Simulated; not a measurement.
# CaO, a composed functional: a self-consistent calculation at fixed positions

Program: an electronic-structure code (development build), plane waves with its own PAW datasets. The cell is a slab in vacuum. It was generated, and needn't be a real material.

## Input

Lengths are in Å, energies in eV and positions fractional. Keys for the starting density, mixing and convergence are left out.

```yaml
crystal:
  lattice:
    - [3.609653, 0.0, 0.0]
    - [-1.798177, -3.129865, 0.0]
    - [0.0, 0.0, 11.582536]
  atoms:
    - { symbol: Ca, position: [0.78283, 0.237429, 0.180404] }
    - { symbol: O, position: [0.408167, 0.505331, 0.075261] }
kpoints:
  mp_grid: { grid: [6, 6, 1], shift: [0.5, 0.5, 0.0] }
magnetization:
  spin_polarized: false
scf:
  occupations: { method: methfessel_paxton, width: 0.0722 }
  lower_state_search: "off"
hamiltonian:
  pseudopotentials: { kind: paw }
  xc: { exchange: { rpbe: 0.51, pbe: 0.49 }, correlation: pbe }
basis:
  ecutwfc: 420
```

## Result

- Free energy: -2387.4992 eV per cell, -1193.7496 eV per atom (its zero depends on the PAW datasets)
- Energy extrapolated to zero smearing: -2387.4992 eV per cell
- Valence electrons: 16
- k-points at the start of the run: 18
- Spin: not polarised

Electrons near each atom are the smooth valence density's integral over a sphere (radii in Å: Ca 1.40, O 0.95). The spheres may overlap, only waves up to 11 Å⁻¹ are summed, and the values aren't ionic charges.

| Atom | Electrons |
|---|---|
| Ca 1 | 8.50 |
| O 2 | 5.44 |

Long-wave Fourier components of the smooth valence density, as its integral over the cell times exp(-iG·r), in electrons:

| h k l | d, Å | Re | Im |
|---|---|---|---|
| 0 0 1 | 11.582 | 9.49 | -11.1 |
| 0 0 2 | 5.791 | -1.77 | -11.0 |
| 0 0 3 | 3.861 | -5.90 | -3.36 |
| 1 0 0 | 3.130 | -2.75 | 3.13 |
| 0 1 0 | 3.130 | -4.21 | -5.64 |
| 1 -1 0 | 3.124 | -1.73 | 4.32 |
| 1 0 1 | 3.022 | 0.99 | 0.90 |
| 1 0 -1 | 3.022 | -6.74 | -0.62 |
| 0 1 1 | 3.022 | -8.89 | -0.52 |
| 0 1 -1 | 3.022 | 1.24 | -3.96 |
| 1 -1 1 | 3.016 | 3.68 | 6.14 |
| 1 -1 -1 | 3.016 | -1.68 | -0.21 |
| 0 0 4 | 2.896 | -2.41 | 1.43 |
| 1 0 2 | 2.753 | -0.62 | -2.56 |

This state isn't known to be the ground state.
